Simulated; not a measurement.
# N2Te8Gd2, r2SCAN: a self-consistent calculation at fixed positions

Program: an electronic-structure code (development build), plane waves with its own PAW datasets. The cell is a known structure type with other elements put in, at an estimated volume. It was generated, and needn't be a real material.

## Input

Lengths are in Å, energies in eV and positions fractional. Keys for the starting density, mixing and convergence are left out.

```yaml
crystal:
  lattice:
    - [6.500413, 0.0, 0.0]
    - [0.0, 6.500413, 0.0]
    - [0.0, 0.0, 8.241265]
  atoms:
    - { symbol: "N", position: [0.25, 0.25, 0.0] }
    - { symbol: "N", position: [0.75, 0.75, 0.0] }
    - { symbol: Te, position: [0.6065, 0.1065, 0.28849] }
    - { symbol: Te, position: [0.3935, 0.6065, 0.28849] }
    - { symbol: Te, position: [0.8935, 0.3935, 0.28849] }
    - { symbol: Te, position: [0.1065, 0.8935, 0.28849] }
    - { symbol: Te, position: [0.6065, 0.3935, 0.71151] }
    - { symbol: Te, position: [0.3935, 0.8935, 0.71151] }
    - { symbol: Te, position: [0.8935, 0.1065, 0.71151] }
    - { symbol: Te, position: [0.1065, 0.6065, 0.71151] }
    - { symbol: Gd, position: [0.25, 0.25, 0.5] }
    - { symbol: Gd, position: [0.75, 0.75, 0.5] }
kpoints:
  mp_grid: { grid: [3, 3, 3], shift: [0.5, 0.5, 0.0] }
magnetization:
  spin_polarized: false
scf:
  occupations: { method: fermi_dirac }
  lower_state_search: standard
hamiltonian:
  pseudopotentials: { kind: paw }
  xc: r2scan
basis:
  ecutwfc: 500
```

## Result

- Free energy: -75396.5820 eV per cell, -6283.0485 eV per atom (its zero depends on the PAW datasets)
- Energy extrapolated to zero smearing: -75396.2278 eV per cell
- Valence electrons: 174
- k-points at the start of the run: 14 (the crystal's symmetry wasn't imposed)
- Spin: not polarised

Electrons near each atom are the smooth valence density's integral over a sphere (radii in Å: N 1.02, Te 1.40, Gd 1.40). The spheres may overlap, only waves up to 11 Å⁻¹ are summed, and the values aren't ionic charges.

| Atom | Electrons |
|---|---|
| N 1 | 4.09 |
| N 2 | 4.09 |
| Te 3 | 14.14 |
| Te 4 | 14.14 |
| Te 5 | 14.14 |
| Te 6 | 14.14 |
| Te 7 | 14.14 |
| Te 8 | 14.14 |
| Te 9 | 14.14 |
| Te 10 | 14.14 |
| Gd 11 | 15.95 |
| Gd 12 | 15.95 |

Long-wave Fourier components of the smooth valence density, as its integral over the cell times exp(-iG·r), in electrons:

| h k l | d, Å | Re | Im |
|---|---|---|---|
| 0 0 1 | 8.241 | -51.3 | 0.00 |
| 1 1 0 | 4.596 | 1.96 | 0.00 |
| 1 -1 0 | 4.596 | -1.96 | 0.00 |
| 0 0 2 | 4.121 | -48.2 | 0.00 |
| 1 1 1 | 4.014 | 9.26 | 0.00 |
| 1 1 -1 | 4.014 | 9.26 | 0.00 |
| 1 -1 1 | 4.014 | -9.26 | 0.00 |
| 1 -1 -1 | 4.014 | -9.26 | 0.00 |
| 0 2 0 | 3.250 | -10.8 | 0.00 |
| 2 0 0 | 3.250 | -10.8 | 0.00 |
| 1 1 2 | 3.068 | -53.8 | 0.00 |
| 1 1 -2 | 3.068 | -53.8 | 0.00 |
| 1 -1 2 | 3.068 | 53.8 | 0.00 |
| 1 -1 -2 | 3.068 | 53.8 | 0.00 |

This state isn't known to be the ground state.
